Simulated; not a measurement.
# Mo2Ta2N2, PBEsol with spin-orbit coupling: a self-consistent calculation at fixed positions

Program: an electronic-structure code (development build), plane waves with its own PAW datasets. The cell matches entry 1525430 of the Crystallography Open Database, at 0.999 times its volume per atom.

## Input

Lengths are in Å, energies in eV and positions fractional. Keys for the starting density, mixing and convergence are left out.

```yaml
crystal:
  lattice:
    - [3.080328, 0.0, 0.0]
    - [0.0, 3.080328, 0.0]
    - [0.0, 0.0, 7.798299]
  atoms:
    - { symbol: Mo, position: [0.0, 0.5, 0.9] }
    - { symbol: Mo, position: [0.5, 0.0, 0.1] }
    - { symbol: Ta, position: [0.0, 0.5, 0.335] }
    - { symbol: Ta, position: [0.5, 0.0, 0.665] }
    - { symbol: "N", position: [0.0, 0.5, 0.617] }
    - { symbol: "N", position: [0.5, 0.0, 0.383] }
kpoints:
  mp_grid: { grid: [6, 6, 3], shift: [0.5, 0.5, 0.0] }
magnetization:
  noncollinear: true
  spin_orbit: true
scf:
  occupations: { method: fermi_dirac }
hamiltonian:
  pseudopotentials: { kind: paw_fr }
  xc: pbesol
basis:
  ecutwfc: 420
```

## Result

- Free energy: -30216.6645 eV per cell, -5036.1107 eV per atom (its zero depends on the PAW datasets)
- Energy extrapolated to zero smearing: -30216.6302 eV per cell
- Valence electrons: 64
- k-points at the start of the run: 12
- Spin: spinor wavefunctions, with every site's spin moment under 0.01 μB

Electrons near each atom are the smooth valence density's integral over a sphere (radii in Å: Mo 1.40, Ta 1.40, N 1.02). The spheres may overlap, only waves up to 11 Å⁻¹ are summed, and the values aren't ionic charges.

| Atom | Electrons |
|---|---|
| Mo 1 | 12.98 |
| Mo 2 | 12.98 |
| Ta 3 | 11.55 |
| Ta 4 | 11.55 |
| N 5 | 5.07 |
| N 6 | 5.07 |

Long-wave Fourier components of the smooth valence density, as its integral over the cell times exp(-iG·r), in electrons:

| h k l | d, Å | Re | Im |
|---|---|---|---|
| 0 0 1 | 7.798 | 1.87 | 0.00 |
| 0 0 2 | 3.899 | -1.36 | 0.00 |
| 0 1 1 | 2.865 | 0.00 | -2.24 |
| 0 1 -1 | 2.865 | 0.00 | 2.24 |
| 1 0 1 | 2.865 | 0.00 | 2.24 |
| 1 0 -1 | 2.865 | 0.00 | -2.24 |
| 0 0 3 | 2.599 | 10.1 | 0.00 |
| 0 1 2 | 2.417 | 0.00 | -14.2 |
| 0 1 -2 | 2.417 | 0.00 | 14.2 |
| 1 0 2 | 2.417 | 0.00 | 14.2 |
| 1 0 -2 | 2.417 | 0.00 | -14.2 |
| 1 1 0 | 2.178 | -22.8 | 0.00 |
| 1 -1 0 | 2.178 | -22.8 | 0.00 |
| 1 1 1 | 2.098 | -0.35 | 0.00 |

This state isn't known to be the ground state.
